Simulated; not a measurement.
# V2F4, PBEsol +U: a self-consistent calculation at fixed positions

Program: an electronic-structure code (development build), plane waves with its own PAW datasets. The cell is a known structure type with other elements put in, at an estimated volume. It was generated, and needn't be a real material.

## Input

Lengths are in Å, energies in eV and positions fractional. Keys for the starting density, mixing and convergence are left out.

```yaml
crystal:
  lattice:
    - [4.90487809, 0.0, 0.0]
    - [0.0, 4.90487809, 0.0]
    - [0.0, 0.0, 3.22422984]
  atoms:
    - { symbol: V, position: [0.0, 0.0, 0.0], spin: 3.0 }
    - { symbol: V, position: [0.5, 0.5, 0.5], spin: 3.0 }
    - { symbol: F, position: [0.304, 0.304, 0.0] }
    - { symbol: F, position: [0.696, 0.696, 0.0] }
    - { symbol: F, position: [0.804, 0.196, 0.5] }
    - { symbol: F, position: [0.196, 0.804, 0.5] }
kpoints:
  mp_grid: { grid: [4, 4, 6], shift: [0.0, 0.0, 0.5] }
magnetization:
  spin_polarized: true
scf:
  occupations: { method: gaussian, width: 0.0326 }
hamiltonian:
  pseudopotentials: { kind: paw }
  xc: pbesol
  hubbard:
    projectors: all-electron-ortho-atomic
    sites: [{ species: V, l: d, u_eff: 5.12 }]
basis:
  ecutwfc: 420
```

## Result

- Free energy: -8972.8384 eV per cell, -1495.4731 eV per atom (its zero depends on the PAW datasets)
- Energy extrapolated to zero smearing: -8972.8384 eV per cell
- Valence electrons: 54
- k-points at the start of the run: 18
- Spin: collinear
- Total spin moment of the cell: about 6.0 μB

Electrons near each atom are the smooth valence density's integral over a sphere (radii in Å: V 1.40, F 0.96). The spheres may overlap, only waves up to 11 Å⁻¹ are summed, and the values aren't ionic charges. The spin moments are the program's own, from other spheres that don't overlap.

| Atom | Electrons | Spin moment, μB |
|---|---|---|
| V 1 | 12.11 | 2.29 |
| V 2 | 12.11 | 2.29 |
| F 3 | 6.74 | 0.01 |
| F 4 | 6.74 | 0.01 |
| F 5 | 6.74 | 0.01 |
| F 6 | 6.74 | 0.01 |

Long-wave Fourier components of the smooth valence density, as its integral over the cell times exp(-iG·r), in electrons:

| h k l | d, Å | Re | Im |
|---|---|---|---|
| 1 1 0 | 3.468 | 20.7 | 0.00 |
| 1 -1 0 | 3.468 | 20.7 | 0.00 |
| 0 1 1 | 2.694 | 8.61 | 0.00 |
| 0 1 -1 | 2.694 | 8.61 | 0.00 |
| 1 0 1 | 2.694 | 8.61 | 0.00 |
| 1 0 -1 | 2.694 | 8.61 | 0.00 |
| 0 2 0 | 2.452 | -0.59 | 0.00 |
| 2 0 0 | 2.452 | -0.59 | 0.00 |
| 1 1 1 | 2.361 | -16.6 | 0.00 |
| 1 1 -1 | 2.361 | -16.6 | 0.00 |
| 1 -1 1 | 2.361 | 16.6 | 0.00 |
| 1 -1 -1 | 2.361 | 16.6 | 0.00 |
| 1 2 0 | 2.193 | 10.4 | 0.00 |
| 1 -2 0 | 2.193 | -10.4 | 0.00 |

This state isn't known to be the ground state.
